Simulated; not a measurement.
# V2Cl2O2, HSE06: a self-consistent calculation at fixed positions

Program: an electronic-structure code (development build), plane waves with its own PAW datasets. The cell is strained, with displaced atoms. It was generated, and needn't be a real material.

## Input

Lengths are in Å, energies in eV and positions fractional. Keys for the starting density, mixing and convergence are left out.

```yaml
crystal:
  lattice:
    - [3.74086, 0.010916, -0.025321]
    - [0.00953, 3.262715, -0.01058]
    - [-0.052987, -0.025361, 7.836318]
  atoms:
    - { symbol: V, position: [0.015173, 0.502502, 0.134585], spin: 2.0 }
    - { symbol: V, position: [0.483257, 0.011027, 0.902905], spin: 2.0 }
    - { symbol: Cl, position: [0.01756, 0.007256, 0.348803] }
    - { symbol: Cl, position: [0.44678, 0.479157, 0.676527] }
    - { symbol: O, position: [0.016504, 0.982059, 0.956403] }
    - { symbol: O, position: [0.526961, 0.493908, 0.042425] }
kpoints:
  mp_grid: { grid: [5, 6, 3], shift: [0, 0, 0] }
magnetization:
  spin_polarized: true
scf:
  occupations: { method: gaussian, width: 0.1061 }
hamiltonian:
  pseudopotentials: { kind: paw }
  xc: hse06
basis:
  ecutwfc: 420
```

## Result

- Free energy: -9124.6836 eV per cell, -1520.7806 eV per atom (its zero depends on the PAW datasets)
- Energy extrapolated to zero smearing: -9124.6836 eV per cell
- Valence electrons: 52
- k-points at the start of the run: 46
- Spin: collinear
- Total spin moment of the cell: about 4.0 μB

Electrons near each atom are the smooth valence density's integral over a sphere (radii in Å: V 1.40, Cl 1.28, O 0.95). The spheres may overlap, only waves up to 11 Å⁻¹ are summed, and the values aren't ionic charges. The spin moments are the program's own, from other spheres that don't overlap.

| Atom | Electrons | Spin moment, μB |
|---|---|---|
| V 1 | 12.41 | 1.55 |
| V 2 | 13.00 | 1.40 |
| Cl 3 | 6.31 | 0.00 |
| Cl 4 | 6.30 | 0.01 |
| O 5 | 5.84 | 0.01 |
| O 6 | 5.86 | 0.01 |

Long-wave Fourier components of the smooth valence density, as its integral over the cell times exp(-iG·r), in electrons:

| h k l | d, Å | Re | Im |
|---|---|---|---|
| 0 0 1 | 7.836 | 22.2 | -1.43 |
| 0 0 2 | 3.918 | 6.56 | 0.20 |
| 1 0 0 | 3.741 | 0.26 | -3.54 |
| 1 0 -1 | 3.393 | -3.08 | 15.8 |
| 1 0 1 | 3.358 | -0.85 | -16.0 |
| 0 1 0 | 3.263 | 0.00 | -0.82 |
| 0 1 -1 | 3.019 | 0.24 | -6.88 |
| 0 1 1 | 3.005 | 1.31 | 7.35 |
| 1 0 -2 | 2.724 | -3.06 | 6.26 |
| 1 0 2 | 2.687 | -2.66 | -4.70 |
| 0 0 3 | 2.612 | 3.11 | 1.72 |
| 0 1 -2 | 2.515 | 3.85 | -22.0 |
| 0 1 2 | 2.499 | 4.06 | 22.5 |
| 1 1 0 | 2.466 | -1.66 | 0.77 |

This state isn't known to be the ground state. A hybrid can settle in a wrong state on a partly filled d or f shell, so these values are doubtful.
